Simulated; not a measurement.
# Al3Si2Tb2, PBE +U: a self-consistent calculation at fixed positions

Program: an electronic-structure code (development build), plane waves with its own PAW datasets. The cell is strained, with displaced atoms. It was generated, and needn't be a real material.

## Input

Lengths are in Å, energies in eV and positions fractional. Keys for the starting density, mixing and convergence are left out.

```yaml
crystal:
  lattice:
    - [-0.02674, 4.02371, 0.020445]
    - [5.071646, -2.04556, 0.015909]
    - [1.231151, -0.041229, -6.470077]
  atoms:
    - { symbol: Al, position: [0.009726, 0.99499, 0.00978] }
    - { symbol: Al, position: [0.216524, 0.607589, 0.822961] }
    - { symbol: Al, position: [0.605239, 0.367978, 0.137813] }
    - { symbol: Si, position: [0.137835, 0.191621, 0.376844] }
    - { symbol: Si, position: [0.907419, 0.816377, 0.620027] }
    - { symbol: Tb, position: [0.599118, 0.255974, 0.642115], spin: 6.0 }
    - { symbol: Tb, position: [0.324521, 0.775605, 0.342186], spin: -6.0 }
kpoints:
  mp_grid: { grid: [5, 4, 3], shift: [0.5, 0.0, 0.0] }
magnetization:
  spin_polarized: true
scf:
  occupations: { method: fermi_dirac, width: 0.0177 }
hamiltonian:
  pseudopotentials: { kind: paw }
  xc: pbe
  hubbard:
    projectors: all-electron-ortho-atomic
    sites: [{ species: Tb, l: f, u_eff: 7.47 }]
basis:
  ecutwfc: 420
```

## Result

- Free energy: -22772.1493 eV per cell, -3253.1642 eV per atom (its zero depends on the PAW datasets)
- Energy extrapolated to zero smearing: -22772.1483 eV per cell
- Valence electrons: 55
- k-points at the start of the run: 31
- Spin: collinear
- Total spin moment of the cell: about 0.0 μB

Electrons near each atom are the smooth valence density's integral over a sphere (radii in Å: Al 1.40, Si 1.40, Tb 1.40). The spheres may overlap, only waves up to 11 Å⁻¹ are summed, and the values aren't ionic charges. The spin moments are the program's own, from other spheres that don't overlap.

| Atom | Electrons | Spin moment, μB |
|---|---|---|
| Al 1 | 2.00 | 0.00 |
| Al 2 | 2.18 | 0.00 |
| Al 3 | 2.16 | 0.00 |
| Si 4 | 3.87 | 0.01 |
| Si 5 | 3.82 | 0.00 |
| Tb 6 | 16.98 | 6.01 |
| Tb 7 | 16.98 | -6.03 |

Long-wave Fourier components of the smooth valence density, as its integral over the cell times exp(-iG·r), in electrons:

| h k l | d, Å | Re | Im |
|---|---|---|---|
| 0 0 1 | 6.476 | -19.6 | -0.86 |
| 0 1 0 | 4.974 | 3.06 | -0.37 |
| 0 1 1 | 4.345 | 17.0 | -1.66 |
| 1 -1 0 | 3.744 | -16.6 | -8.08 |
| 1 0 0 | 3.715 | -13.8 | -5.02 |
| 0 1 -1 | 3.638 | -19.4 | 3.36 |
| 1 -1 -1 | 3.357 | -1.65 | 0.61 |
| 1 0 1 | 3.307 | -6.96 | -0.69 |
| 0 0 2 | 3.238 | -7.15 | -0.97 |
| 1 0 -1 | 3.144 | 22.6 | 3.99 |
| 1 -1 1 | 3.137 | 19.7 | 7.89 |
| 0 1 2 | 2.972 | -19.8 | -0.13 |
| 1 -2 0 | 2.573 | 10.3 | 4.79 |
| 1 -1 -2 | 2.550 | 16.8 | 3.84 |

This state isn't known to be the ground state. An open f shell has many self-consistent states, and a run often ends in a higher one.
